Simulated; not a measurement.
# Cl6ZrPt4, r2SCAN: a self-consistent calculation at fixed positions

Program: an electronic-structure code (development build), plane waves with its own PAW datasets. The cell is a known structure type with other elements put in, at an estimated volume. It was generated, and needn't be a real material.

## Input

Lengths are in Å, energies in eV and positions fractional. Keys for the starting density, mixing and convergence are left out.

```yaml
crystal:
  lattice:
    - [6.229951, 0.0, 0.0]
    - [0.57594, 6.255906, 0.0]
    - [1.788279, 1.849338, 6.772875]
  atoms:
    - { symbol: Cl, position: [0.1227, 0.6477, 0.1084] }
    - { symbol: Cl, position: [0.8773, 0.3523, 0.8916] }
    - { symbol: Zr, position: [0.0, 0.0, 0.0] }
    - { symbol: Cl, position: [0.2157, 0.0229, 0.6954] }
    - { symbol: Cl, position: [0.7843, 0.9771, 0.3046] }
    - { symbol: Cl, position: [0.27, 0.127, 0.0884] }
    - { symbol: Cl, position: [0.73, 0.873, 0.9116] }
    - { symbol: Pt, position: [0.50408, 0.4202, 0.28775] }
    - { symbol: Pt, position: [0.49592, 0.5798, 0.71225] }
    - { symbol: Pt, position: [0.27738, 0.68076, 0.45809] }
    - { symbol: Pt, position: [0.72262, 0.31924, 0.54191] }
kpoints:
  mp_grid: { grid: [3, 3, 3], shift: [0.5, 0.0, 0.5] }
magnetization:
  spin_polarized: false
scf:
  occupations: { method: fermi_dirac, width: 0.0306 }
  lower_state_search: "off"
hamiltonian:
  pseudopotentials: { kind: paw }
  xc: r2scan
basis:
  ecutwfc: 500
```

## Result

- Free energy: -60844.0889 eV per cell, -5531.2808 eV per atom (its zero depends on the PAW datasets)
- Energy extrapolated to zero smearing: -60844.0428 eV per cell
- Valence electrons: 126
- k-points at the start of the run: 14
- Spin: not polarised

Electrons near each atom are the smooth valence density's integral over a sphere (radii in Å: Cl 1.28, Zr 1.40, Pt 1.40). The spheres may overlap, only waves up to 11 Å⁻¹ are summed, and the values aren't ionic charges.

| Atom | Electrons |
|---|---|
| Cl 1 | 6.33 |
| Cl 2 | 6.33 |
| Zr 3 | 10.91 |
| Cl 4 | 6.33 |
| Cl 5 | 6.33 |
| Cl 6 | 6.36 |
| Cl 7 | 6.36 |
| Pt 8 | 16.74 |
| Pt 9 | 16.74 |
| Pt 10 | 16.74 |
| Pt 11 | 16.74 |

Long-wave Fourier components of the smooth valence density, as its integral over the cell times exp(-iG·r), in electrons:

| h k l | d, Å | Re | Im |
|---|---|---|---|
| 0 0 1 | 6.773 | -12.9 | 0.00 |
| 1 0 0 | 6.035 | -17.6 | 0.00 |
| 0 1 0 | 6.035 | -18.1 | 0.00 |
| 0 1 1 | 5.244 | 21.5 | 0.00 |
| 1 0 1 | 5.135 | 18.1 | 0.00 |
| 1 1 1 | 4.423 | -3.14 | 0.00 |
| 1 1 0 | 4.322 | 53.1 | 0.00 |
| 1 -1 0 | 4.215 | 9.27 | 0.00 |
| 1 0 -1 | 4.063 | 29.0 | 0.00 |
| 0 1 -1 | 4.011 | 26.0 | 0.00 |
| 1 -1 -1 | 3.615 | 23.7 | 0.00 |
| 1 -1 1 | 3.543 | 13.1 | 0.00 |
| 0 0 2 | 3.386 | 5.23 | 0.00 |
| 0 1 2 | 3.354 | 6.58 | 0.00 |

This state isn't known to be the ground state.
